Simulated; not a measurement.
# Os4As12Au, PBE: a self-consistent calculation at fixed positions

Program: an electronic-structure code (development build), plane waves with its own PAW datasets. The cell is a crystal's, with a point defect. It was generated, and needn't be a real material.

## Input

Lengths are in Å, energies in eV and positions fractional. Keys for the starting density, mixing and convergence are left out.

```yaml
crystal:
  lattice:
    - [-4.283351, 4.334897, 4.453664]
    - [4.256121, -4.314815, 4.406352]
    - [4.481001, 4.512465, -4.433582]
  atoms:
    - { symbol: Os, position: [0.518867, 0.542774, 0.498128] }
    - { symbol: Os, position: [0.996606, 0.021455, 0.485032] }
    - { symbol: Os, position: [0.508513, 0.996444, 0.005431] }
    - { symbol: Os, position: [0.018539, 0.490672, 0.979812] }
    - { symbol: As, position: [0.478037, 0.161463, 0.339343] }
    - { symbol: As, position: [0.814085, 0.148568, 0.637665] }
    - { symbol: As, position: [0.522787, 0.887914, 0.681956] }
    - { symbol: As, position: [0.181203, 0.831009, 0.321375] }
    - { symbol: As, position: [0.337474, 0.498461, 0.168828] }
    - { symbol: As, position: [0.653685, 0.807856, 0.159842] }
    - { symbol: As, position: [0.685522, 0.518408, 0.862268] }
    - { symbol: As, position: [0.333573, 0.173637, 0.848724] }
    - { symbol: As, position: [0.132395, 0.352945, 0.506496] }
    - { symbol: As, position: [0.156974, 0.671932, 0.811015] }
    - { symbol: As, position: [0.857484, 0.674284, 0.527287] }
    - { symbol: As, position: [0.866553, 0.359563, 0.206874] }
    - { symbol: Au, position: [0.987071, 0.87151, 0.986862] }
kpoints:
  mp_grid: { grid: [3, 3, 3], shift: [0.5, 0.0, 0.5] }
magnetization:
  spin_polarized: false
scf:
  occupations: { method: fermi_dirac }
  lower_state_search: "off"
hamiltonian:
  pseudopotentials: { kind: paw }
  xc: pbe
basis:
  ecutwfc: 420
```

## Result

- Free energy: -116958.3223 eV per cell, -6879.9013 eV per atom (its zero depends on the PAW datasets)
- Energy extrapolated to zero smearing: -116958.1319 eV per cell
- Valence electrons: 263
- k-points at the start of the run: 14
- Spin: not polarised

Electrons near each atom are the smooth valence density's integral over a sphere (radii in Å: Os 1.40, As 1.40, Au 1.40). The spheres may overlap, only waves up to 11 Å⁻¹ are summed, and the values aren't ionic charges.

| Atom | Electrons |
|---|---|
| Os 1 | 15.00 |
| Os 2 | 15.12 |
| Os 3 | 15.03 |
| Os 4 | 15.11 |
| As 5 | 13.95 |
| As 6 | 14.23 |
| As 7 | 14.13 |
| As 8 | 14.05 |
| As 9 | 14.31 |
| As 10 | 14.15 |
| As 11 | 14.06 |
| As 12 | 13.92 |
| As 13 | 14.20 |
| As 14 | 14.30 |
| As 15 | 14.14 |
| As 16 | 13.95 |
| Au 17 | 17.83 |

Long-wave Fourier components of the smooth valence density, as its integral over the cell times exp(-iG·r), in electrons:

| h k l | d, Å | Re | Im |
|---|---|---|---|
| 0 0 1 | 6.356 | 1.68 | 0.60 |
| 1 0 0 | 6.273 | 8.18 | 2.34 |
| 0 1 -1 | 6.243 | -0.80 | 10.9 |
| 1 0 -1 | 6.238 | 1.71 | -7.95 |
| 0 1 0 | 6.199 | -1.04 | 16.4 |
| 1 -1 0 | 6.077 | -6.77 | -5.08 |
| 1 1 -1 | 4.430 | -27.0 | 18.7 |
| 1 -1 1 | 4.420 | -21.2 | -17.6 |
| 1 -1 -1 | 4.365 | -27.0 | -11.6 |
| 1 0 1 | 3.660 | -8.23 | -0.51 |
| 0 1 -2 | 3.657 | -5.43 | 6.33 |
| 1 0 -2 | 3.640 | -0.30 | 4.76 |
| 1 1 -2 | 3.636 | -7.19 | 2.17 |
| 1 1 0 | 3.632 | -15.1 | 7.18 |

This state isn't known to be the ground state.
